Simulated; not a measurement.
# Si4Pt4La2, r2SCAN: a self-consistent calculation at fixed positions

Program: an electronic-structure code (development build), plane waves with its own PAW datasets. The cell is strained, with displaced atoms. It was generated, and needn't be a real material.

## Input

Lengths are in Å, energies in eV and positions fractional. Keys for the starting density, mixing and convergence are left out.

```yaml
crystal:
  lattice:
    - [-2.094564, 6.363871, 4.980087]
    - [4.210205, 0.052507, -0.059517]
    - [2.199577, 2.072921, -4.870983]
  atoms:
    - { symbol: Si, position: [0.184214, 0.380115, 0.392394] }
    - { symbol: Si, position: [0.678767, 0.440982, 0.925755] }
    - { symbol: Si, position: [0.280006, 0.651446, 0.067562] }
    - { symbol: Si, position: [0.787383, 0.567648, 0.519347] }
    - { symbol: Pt, position: [0.40451, 0.259355, 0.884229] }
    - { symbol: Pt, position: [0.860282, 0.2585, 0.37505] }
    - { symbol: Pt, position: [0.151382, 0.673744, 0.561488] }
    - { symbol: Pt, position: [0.626328, 0.736503, 0.102998] }
    - { symbol: La, position: [0.980105, 0.073559, 0.972892] }
    - { symbol: La, position: [0.506726, 0.012326, 0.47076] }
kpoints:
  mp_grid: { grid: [3, 5, 4], shift: [0.0, 0.5, 0.5] }
magnetization:
  spin_polarized: false
scf:
  occupations: { method: fermi_dirac }
  lower_state_search: "off"
hamiltonian:
  pseudopotentials: { kind: paw }
  xc: r2scan
basis:
  ecutwfc: 500
```

## Result

- Free energy: -65237.7344 eV per cell, -6523.7734 eV per atom (its zero depends on the PAW datasets)
- Energy extrapolated to zero smearing: -65237.6653 eV per cell
- Valence electrons: 110
- k-points at the start of the run: 30
- Spin: not polarised

Electrons near each atom are the smooth valence density's integral over a sphere (radii in Å: Si 1.40, Pt 1.40, La 1.40). The spheres may overlap, only waves up to 11 Å⁻¹ are summed, and the values aren't ionic charges.

| Atom | Electrons |
|---|---|
| Si 1 | 4.81 |
| Si 2 | 4.58 |
| Si 3 | 3.76 |
| Si 4 | 4.40 |
| Pt 5 | 17.36 |
| Pt 6 | 17.50 |
| Pt 7 | 17.48 |
| Pt 8 | 17.57 |
| La 9 | 8.33 |
| La 10 | 8.36 |

Long-wave Fourier components of the smooth valence density, as its integral over the cell times exp(-iG·r), in electrons:

| h k l | d, Å | Re | Im |
|---|---|---|---|
| 1 0 0 | 7.813 | -5.12 | 3.16 |
| 0 0 1 | 5.078 | -1.29 | -5.35 |
| 1 0 -1 | 4.866 | -40.9 | 8.63 |
| 2 0 0 | 3.906 | 3.26 | -0.80 |
| 1 -1 -1 | 3.903 | 22.0 | -5.57 |
| 1 0 1 | 3.832 | -0.52 | 1.15 |
| 0 1 0 | 3.823 | -3.77 | -4.18 |
| 0 1 1 | 3.743 | 7.55 | -3.36 |
| 1 -1 0 | 3.636 | -6.33 | 6.13 |
| 2 0 -1 | 3.570 | 11.1 | -1.56 |
| 2 -1 -1 | 3.285 | 3.77 | -1.65 |
| 1 1 0 | 3.262 | 0.22 | 1.81 |
| 1 1 1 | 3.017 | -28.4 | -6.31 |
| 2 -1 0 | 2.941 | -28.1 | 13.4 |

This state isn't known to be the ground state.
